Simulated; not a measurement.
# La2Si4Ga2Li, PBE: a self-consistent calculation at fixed positions

Program: an electronic-structure code (development build), plane waves with its own PAW datasets. The cell is a known structure type with other elements put in, at an estimated volume. It was generated, and needn't be a real material.

## Input

Lengths are in Å, energies in eV and positions fractional. Keys for the starting density, mixing and convergence are left out.

```yaml
crystal:
  lattice:
    - [4.167249, 0.0, 0.0]
    - [2.083625, -10.587177, 0.0]
    - [0.0, 0.0, -4.392587]
  atoms:
    - { symbol: La, position: [0.16537, 0.66926, 0.0] }
    - { symbol: La, position: [0.83463, 0.33074, 0.0] }
    - { symbol: Si, position: [0.05651, 0.88698, 0.5] }
    - { symbol: Si, position: [0.94349, 0.11302, 0.5] }
    - { symbol: Si, position: [0.4433, 0.1134, 0.0] }
    - { symbol: Si, position: [0.5567, 0.8866, 0.0] }
    - { symbol: Ga, position: [0.28647, 0.42706, 0.5] }
    - { symbol: Ga, position: [0.71353, 0.57294, 0.5] }
    - { symbol: Li, position: [0.0, 0.0, 0.0] }
kpoints:
  mp_grid: { grid: [5, 2, 4], shift: [0.0, 0.5, 0.5] }
magnetization:
  spin_polarized: false
scf:
  occupations: { method: fermi_dirac }
  lower_state_search: "off"
hamiltonian:
  pseudopotentials: { kind: paw }
  xc: pbe
basis:
  ecutwfc: 420
```

## Result

- Free energy: -22815.8903 eV per cell, -2535.0989 eV per atom (its zero depends on the PAW datasets)
- Energy extrapolated to zero smearing: -22815.7928 eV per cell
- Valence electrons: 67
- k-points at the start of the run: 10
- Spin: not polarised

Electrons near each atom are the smooth valence density's integral over a sphere (radii in Å: La 1.40, Si 1.40, Ga 1.40, Li 1.40). The spheres may overlap, only waves up to 11 Å⁻¹ are summed, and the values aren't ionic charges.

| Atom | Electrons |
|---|---|
| La 1 | 8.25 |
| La 2 | 8.25 |
| Si 3 | 3.14 |
| Si 4 | 3.14 |
| Si 5 | 3.15 |
| Si 6 | 3.15 |
| Ga 7 | 12.05 |
| Ga 8 | 12.05 |
| Li 9 | 3.63 |

Long-wave Fourier components of the smooth valence density, as its integral over the cell times exp(-iG·r), in electrons:

| h k l | d, Å | Re | Im |
|---|---|---|---|
| 0 1 0 | 10.587 | -18.4 | 0.00 |
| 0 2 0 | 5.294 | 9.76 | 0.00 |
| 0 0 1 | 4.393 | -6.04 | 0.00 |
| 1 0 0 | 4.089 | 3.69 | 0.00 |
| 1 1 0 | 4.089 | 3.69 | 0.00 |
| 0 1 1 | 4.057 | 15.2 | 0.00 |
| 0 1 -1 | 4.057 | 15.2 | 0.00 |
| 1 2 0 | 3.588 | 4.38 | 0.00 |
| 1 -1 0 | 3.588 | 4.36 | 0.00 |
| 0 3 0 | 3.529 | 4.99 | 0.00 |
| 0 2 1 | 3.380 | -14.8 | 0.00 |
| 0 2 -1 | 3.380 | -14.8 | 0.00 |
| 1 0 1 | 2.993 | 6.13 | 0.00 |
| 1 0 -1 | 2.993 | 6.13 | 0.00 |

This state isn't known to be the ground state.
